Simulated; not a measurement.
# CSH2, BLYP: a self-consistent calculation at fixed positions

Program: an electronic-structure code (development build), plane waves with its own PAW datasets. The system is an isolated atom, molecule or cluster in a periodic box.

## Input

Lengths are in Å, energies in eV and positions fractional. Keys for the starting density, mixing and convergence are left out.

```yaml
crystal:
  lattice:
    - [12.811361, 0.0, 0.0]
    - [0.0, 11.518264, 0.0]
    - [0.0, 0.0, 12.436533]
  atoms:
    - { symbol: C, position: [0.510249999, 0.499084386, 0.505895037] }
    - { symbol: S, position: [0.413824376, 0.513220802, 0.426296746] }
    - { symbol: H, position: [0.498754742, 0.460282337, 0.573703254] }
    - { symbol: H, position: [0.586175624, 0.539717663, 0.509489421] }
kpoints:
  mp_grid: { grid: [1, 1, 1], shift: [0.0, 0.0, 0.0] }
magnetization:
  spin_polarized: false
scf:
  occupations: { method: gaussian, width: 0.0387 }
  lower_state_search: "off"
hamiltonian:
  pseudopotentials: { kind: paw }
  xc: blyp
basis:
  ecutwfc: 420
```

## Result

- Free energy: -1189.0185 eV per cell, -297.2546 eV per atom (its zero depends on the PAW datasets)
- Energy extrapolated to zero smearing: -1189.0185 eV per cell
- Valence electrons: 12
- k-points at the start of the run: 1
- Spin: not polarised

Electrons near each atom are the smooth valence density's integral over a sphere (radii in Å: C 1.06, S 1.32, H 0.66). The spheres may overlap, only waves up to 11 Å⁻¹ are summed, and the values aren't ionic charges.

| Atom | Electrons |
|---|---|
| C 1 | 4.51 |
| S 2 | 5.62 |
| H 3 | 1.06 |
| H 4 | 0.88 |

Long-wave Fourier components of the smooth valence density, as its integral over the cell times exp(-iG·r), in electrons:

| h k l | d, Å | Re | Im |
|---|---|---|---|
| 1 0 0 | 12.811 | -10.6 | -2.31 |
| 0 0 1 | 12.437 | -10.8 | -2.01 |
| 0 1 0 | 11.518 | -11.3 | 0.46 |
| 1 0 1 | 8.924 | 8.26 | 3.45 |
| 1 0 -1 | 8.924 | 10.8 | 0.31 |
| 1 1 0 | 8.565 | 10.1 | 1.79 |
| 1 -1 0 | 8.565 | 9.90 | 2.51 |
| 0 1 1 | 8.451 | 10.5 | 1.49 |
| 0 1 -1 | 8.451 | 9.91 | -2.26 |
| 1 1 1 | 7.054 | -8.19 | -3.02 |
| 1 1 -1 | 7.054 | -10.0 | 0.12 |
| 1 -1 1 | 7.054 | -7.50 | -3.41 |
| 1 -1 -1 | 7.054 | -10.5 | -0.71 |
| 2 0 0 | 6.406 | 7.15 | 3.26 |

This state isn't known to be the ground state.
